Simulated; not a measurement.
# Be2O2, r2SCAN: a self-consistent calculation at fixed positions

Program: an electronic-structure code (development build), plane waves with its own PAW datasets. The cell is strained, with displaced atoms. It was generated, and needn't be a real material.

## Input

Lengths are in Å, energies in eV and positions fractional. Keys for the starting density, mixing and convergence are left out.

```yaml
crystal:
  lattice:
    - [2.623029, 0.007527, -0.006423]
    - [-1.304996, 2.218988, -0.033293]
    - [-0.010427, -0.068431, 4.203561]
  atoms:
    - { symbol: Be, position: [0.299436, 0.675904, 0.953943] }
    - { symbol: Be, position: [0.680525, 0.38598, 0.471827] }
    - { symbol: O, position: [0.299839, 0.643428, 0.396648] }
    - { symbol: O, position: [0.672525, 0.338445, 0.897685] }
kpoints:
  mp_grid: { grid: [8, 8, 4], shift: [0.5, 0.5, 0.5] }
magnetization:
  spin_polarized: false
scf:
  occupations: { method: fermi_dirac }
  lower_state_search: "off"
hamiltonian:
  pseudopotentials: { kind: paw }
  xc: r2scan
basis:
  ecutwfc: 500
```

## Result

- Free energy: -1329.4051 eV per cell, -332.3513 eV per atom (its zero depends on the PAW datasets)
- Energy extrapolated to zero smearing: -1329.4051 eV per cell
- Valence electrons: 16
- k-points at the start of the run: 128
- Spin: not polarised

Electrons near each atom are the smooth valence density's integral over a sphere (radii in Å: Be 1.31, O 0.95). The spheres may overlap, only waves up to 11 Å⁻¹ are summed, and the values aren't ionic charges.

| Atom | Electrons |
|---|---|
| Be 1 | 5.62 |
| Be 2 | 5.56 |
| O 3 | 6.09 |
| O 4 | 6.11 |

Long-wave Fourier components of the smooth valence density, as the integral over the cell of the density times exp(-iG·r), in electrons:

| h k l | d, Å | Re | Im |
|---|---|---|---|
| 0 0 1 | 4.202 | -0.02 | 0.07 |
| 1 0 0 | 2.264 | -2.98 | -0.25 |
| 1 -1 0 | 2.253 | -4.09 | -0.17 |
| 0 1 0 | 2.222 | -4.38 | -0.20 |
| 0 0 2 | 2.101 | 2.17 | 6.64 |
| 1 0 -1 | 2.011 | 3.06 | 4.76 |
| 1 -1 1 | 1.996 | 3.22 | -4.01 |
| 0 1 -1 | 1.991 | -2.75 | -4.10 |
| 1 0 1 | 1.976 | -3.76 | 4.07 |
| 1 -1 -1 | 1.976 | -3.06 | -4.09 |
| 0 1 1 | 1.938 | 3.19 | -3.60 |
| 1 0 -2 | 1.556 | -0.56 | 1.47 |
| 0 1 -2 | 1.552 | -0.79 | 2.18 |
| 1 -1 2 | 1.546 | -0.54 | -2.07 |

This state isn't known to be the ground state.
